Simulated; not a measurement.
# Sb4In3I4, a composed functional: a self-consistent calculation at fixed positions

Program: an electronic-structure code (development build), plane waves with its own PAW datasets. The cell is a crystal's, with a point defect. It was generated, and needn't be a real material.

## Input

Lengths are in Å, energies in eV and positions fractional. Keys for the starting density, mixing and convergence are left out.

```yaml
crystal:
  lattice:
    - [8.682325, 0.231549, 0.016789]
    - [0.109865, 3.927323, 0.011527]
    - [0.020097, 0.029083, 10.717931]
  atoms:
    - { symbol: Sb, position: [0.115417, 0.251883, 0.108955] }
    - { symbol: Sb, position: [0.41413, 0.818402, 0.621245] }
    - { symbol: Sb, position: [0.656581, 0.318016, 0.364726] }
    - { symbol: Sb, position: [0.877742, 0.696358, 0.861706] }
    - { symbol: In, position: [0.823326, 0.259602, 0.037386] }
    - { symbol: In, position: [0.689406, 0.768477, 0.531978] }
    - { symbol: In, position: [0.148727, 0.752461, 0.95467] }
    - { symbol: I, position: [0.520474, 0.178794, 0.830353] }
    - { symbol: I, position: [0.989772, 0.802296, 0.341979] }
    - { symbol: I, position: [0.03697, 0.201717, 0.666286] }
    - { symbol: I, position: [0.471576, 0.740289, 0.185888] }
kpoints:
  mp_grid: { grid: [2, 5, 2], shift: [0.0, 0.5, 0.5] }
magnetization:
  spin_polarized: false
scf:
  occupations: { method: fermi_dirac }
  lower_state_search: "off"
hamiltonian:
  pseudopotentials: { kind: paw }
  xc: { exchange: { b88: 0.77, rpw86: 0.23 }, correlation: vwn5 }
basis:
  ecutwfc: 420
```

## Result

- Free energy: -73730.5141 eV per cell, -6702.7740 eV per atom (its zero depends on the PAW datasets)
- Energy extrapolated to zero smearing: -73730.3773 eV per cell
- Valence electrons: 167
- k-points at the start of the run: 10
- Spin: not polarised

Electrons near each atom are the smooth valence density's integral over a sphere (radii in Å: Sb 1.40, In 1.40, I 1.40). The spheres may overlap, only waves up to 11 Å⁻¹ are summed, and the values aren't ionic charges.

| Atom | Electrons |
|---|---|
| Sb 1 | 13.31 |
| Sb 2 | 13.04 |
| Sb 3 | 13.14 |
| Sb 4 | 13.24 |
| In 5 | 11.61 |
| In 6 | 11.69 |
| In 7 | 11.75 |
| I 8 | 15.11 |
| I 9 | 15.09 |
| I 10 | 15.10 |
| I 11 | 15.10 |

Long-wave Fourier components of the smooth valence density, as its integral over the cell times exp(-iG·r), in electrons:

| h k l | d, Å | Re | Im |
|---|---|---|---|
| 0 0 1 | 10.718 | 9.43 | 3.71 |
| 1 0 0 | 8.672 | 8.77 | 13.6 |
| 1 0 1 | 6.754 | 16.5 | -12.1 |
| 1 0 -1 | 6.730 | 10.8 | -10.5 |
| 0 0 2 | 5.359 | -2.43 | -0.84 |
| 1 0 2 | 4.566 | -15.0 | 12.3 |
| 1 0 -2 | 4.551 | 36.1 | 2.06 |
| 2 0 0 | 4.336 | 36.2 | -11.7 |
| 2 0 1 | 4.025 | -13.7 | 9.96 |
| 2 0 -1 | 4.015 | 7.54 | 1.09 |
| 0 1 0 | 3.923 | 9.22 | 9.57 |
| 0 1 1 | 3.691 | 0.01 | -2.99 |
| 0 1 -1 | 3.677 | -11.3 | -20.9 |
| 1 1 0 | 3.650 | 4.30 | -13.7 |

This state isn't known to be the ground state.
